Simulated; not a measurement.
# Mn2S4K4, a composed functional: a self-consistent calculation at fixed positions

Program: an electronic-structure code (development build), plane waves with its own PAW datasets. The cell is disordered. It was generated, and needn't be a real material.

## Input

Lengths are in Å, energies in eV and positions fractional. Keys for the starting density, mixing and convergence are left out.

```yaml
crystal:
  lattice:
    - [6.793537, 0.138904, -0.659519]
    - [-0.634768, 6.348684, -0.050809]
    - [0.975172, -1.067666, 7.094213]
  atoms:
    - { symbol: Mn, position: [0.329258, 0.744281, 0.193766] }
    - { symbol: Mn, position: [0.810392, 0.687413, 0.831655] }
    - { symbol: S, position: [0.079599, 0.953776, 0.025968] }
    - { symbol: S, position: [0.206506, 0.132471, 0.332544] }
    - { symbol: S, position: [0.425698, 0.77492, 0.837182] }
    - { symbol: S, position: [0.347958, 0.97592, 0.587093] }
    - { symbol: K, position: [0.531593, 0.47558, 0.475862] }
    - { symbol: K, position: [0.66614, 0.182638, 0.011397] }
    - { symbol: K, position: [0.163879, 0.357752, 0.844059] }
    - { symbol: K, position: [0.806636, 0.005456, 0.509424] }
kpoints:
  mp_grid: { grid: [3, 3, 3], shift: [0.0, 0.0, 0.0] }
magnetization:
  spin_polarized: false
scf:
  occupations: { method: fermi_dirac }
  lower_state_search: "off"
hamiltonian:
  pseudopotentials: { kind: paw }
  xc: { exchange: slater, correlation: lda }
basis:
  ecutwfc: 420
```

## Result

- Free energy: -17139.8588 eV per cell, -1713.9859 eV per atom (its zero depends on the PAW datasets)
- Energy extrapolated to zero smearing: -17139.4390 eV per cell
- Valence electrons: 90
- k-points at the start of the run: 14
- Spin: not polarised

Electrons near each atom are the smooth valence density's integral over a sphere (radii in Å: Mn 1.40, S 1.32, K 1.40). The spheres may overlap, only waves up to 11 Å⁻¹ are summed, and the values aren't ionic charges.

| Atom | Electrons |
|---|---|
| Mn 1 | 13.90 |
| Mn 2 | 13.93 |
| S 3 | 5.12 |
| S 4 | 5.13 |
| S 5 | 5.14 |
| S 6 | 5.11 |
| K 7 | 7.87 |
| K 8 | 7.83 |
| K 9 | 7.86 |
| K 10 | 7.84 |

Long-wave Fourier components of the smooth valence density, as its integral over the cell times exp(-iG·r), in electrons:

| h k l | d, Å | Re | Im |
|---|---|---|---|
| 0 0 1 | 7.135 | 9.13 | 6.19 |
| 1 0 0 | 6.804 | -7.92 | -4.56 |
| 0 1 0 | 6.273 | 6.72 | 15.6 |
| 0 1 -1 | 5.154 | -1.72 | 13.8 |
| 1 0 1 | 4.984 | -9.96 | 6.81 |
| 1 0 -1 | 4.867 | 22.7 | -8.81 |
| 1 -1 0 | 4.790 | 3.89 | 2.76 |
| 1 1 0 | 4.453 | 6.14 | -5.78 |
| 0 1 1 | 4.366 | -3.82 | 0.33 |
| 1 -1 1 | 4.270 | -5.90 | 11.0 |
| 1 1 -1 | 3.964 | -0.21 | 25.1 |
| 1 -1 -1 | 3.737 | -14.0 | -12.9 |
| 1 1 1 | 3.615 | -7.33 | -24.4 |
| 0 0 2 | 3.568 | 1.77 | 9.61 |

This state isn't known to be the ground state.
